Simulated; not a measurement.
# Tb4Se4, PBE +U: a self-consistent calculation at fixed positions

Program: an electronic-structure code (development build), plane waves with its own PAW datasets. The cell is strained, with displaced atoms. It was generated, and needn't be a real material.

## Input

Lengths are in Å, energies in eV and positions fractional. Keys for the starting density, mixing and convergence are left out.

```yaml
crystal:
  lattice:
    - [-2.970254, 2.979568, 5.907502]
    - [2.958002, -2.964001, 5.893592]
    - [2.946353, 2.954009, 0.000829]
  atoms:
    - { symbol: Tb, position: [0.000291, 0.003347, 0.009329] }
    - { symbol: Tb, position: [0.004182, 0.502354, 0.48889] }
    - { symbol: Tb, position: [0.496583, 0.991182, 0.496921] }
    - { symbol: Tb, position: [0.499084, 0.503998, 0.984843] }
    - { symbol: Se, position: [0.246556, 0.25234, 0.99158] }
    - { symbol: Se, position: [0.255364, 0.742765, 0.495105] }
    - { symbol: Se, position: [0.75261, 0.256731, 0.496404] }
    - { symbol: Se, position: [0.75059, 0.757011, 0.005655] }
kpoints:
  mp_grid: { grid: [3, 3, 4], shift: [0.0, 0.5, 0.5] }
magnetization:
  spin_polarized: false
scf:
  occupations: { method: fermi_dirac }
hamiltonian:
  pseudopotentials: { kind: paw }
  xc: pbe
  hubbard:
    projectors: all-electron-ortho-atomic
    sites: [{ species: Tb, l: f, u_eff: 5.38 }]
basis:
  ecutwfc: 420
```

## Result

- Free energy: -61639.5521 eV per cell, -7704.9440 eV per atom (its zero depends on the PAW datasets)
- Energy extrapolated to zero smearing: -61639.3101 eV per cell
- Valence electrons: 140
- k-points at the start of the run: 18
- Spin: not polarised

Electrons near each atom are the smooth valence density's integral over a sphere (radii in Å: Tb 1.40, Se 1.40). The spheres may overlap, only waves up to 11 Å⁻¹ are summed, and the values aren't ionic charges.

| Atom | Electrons |
|---|---|
| Tb 1 | 16.81 |
| Tb 2 | 16.82 |
| Tb 3 | 16.81 |
| Tb 4 | 16.82 |
| Se 5 | 15.18 |
| Se 6 | 15.20 |
| Se 7 | 15.17 |
| Se 8 | 15.19 |

Eigenvalues of the Hubbard occupation matrices (for one spin):

- Tb 1 4f: 0.00 0.01 0.27 1.00 1.00 1.00 1.00
- Tb 2 4f: 0.00 0.01 0.27 1.00 1.00 1.00 1.00
- Tb 3 4f: 0.00 0.01 0.27 1.00 1.00 1.00 1.00
- Tb 4 4f: 0.00 0.01 0.27 1.00 1.00 1.00 1.00

Long-wave Fourier components of the smooth valence density, as its integral over the cell times exp(-iG·r), in electrons:

| h k l | d, Å | Re | Im |
|---|---|---|---|
| 1 0 0 | 6.851 | 0.12 | -0.92 |
| 0 1 0 | 6.830 | -0.89 | 1.24 |
| 1 1 0 | 5.901 | 0.04 | -1.37 |
| 1 -1 0 | 4.197 | 0.03 | 3.07 |
| 0 0 1 | 4.172 | -0.06 | -1.22 |
| 1 0 1 | 3.567 | 1.54 | -2.14 |
| 2 1 0 | 3.567 | -0.35 | 2.01 |
| 0 1 -1 | 3.563 | 0.29 | 0.49 |
| 1 0 -1 | 3.560 | -0.36 | 3.17 |
| 1 2 0 | 3.558 | -2.87 | -2.37 |
| 0 1 1 | 3.557 | 2.62 | -2.21 |
| 2 0 0 | 3.426 | 3.61 | 0.74 |
| 0 2 0 | 3.415 | 3.62 | 1.18 |
| 1 1 1 | 3.407 | 3.51 | 1.72 |

This state isn't known to be the ground state.
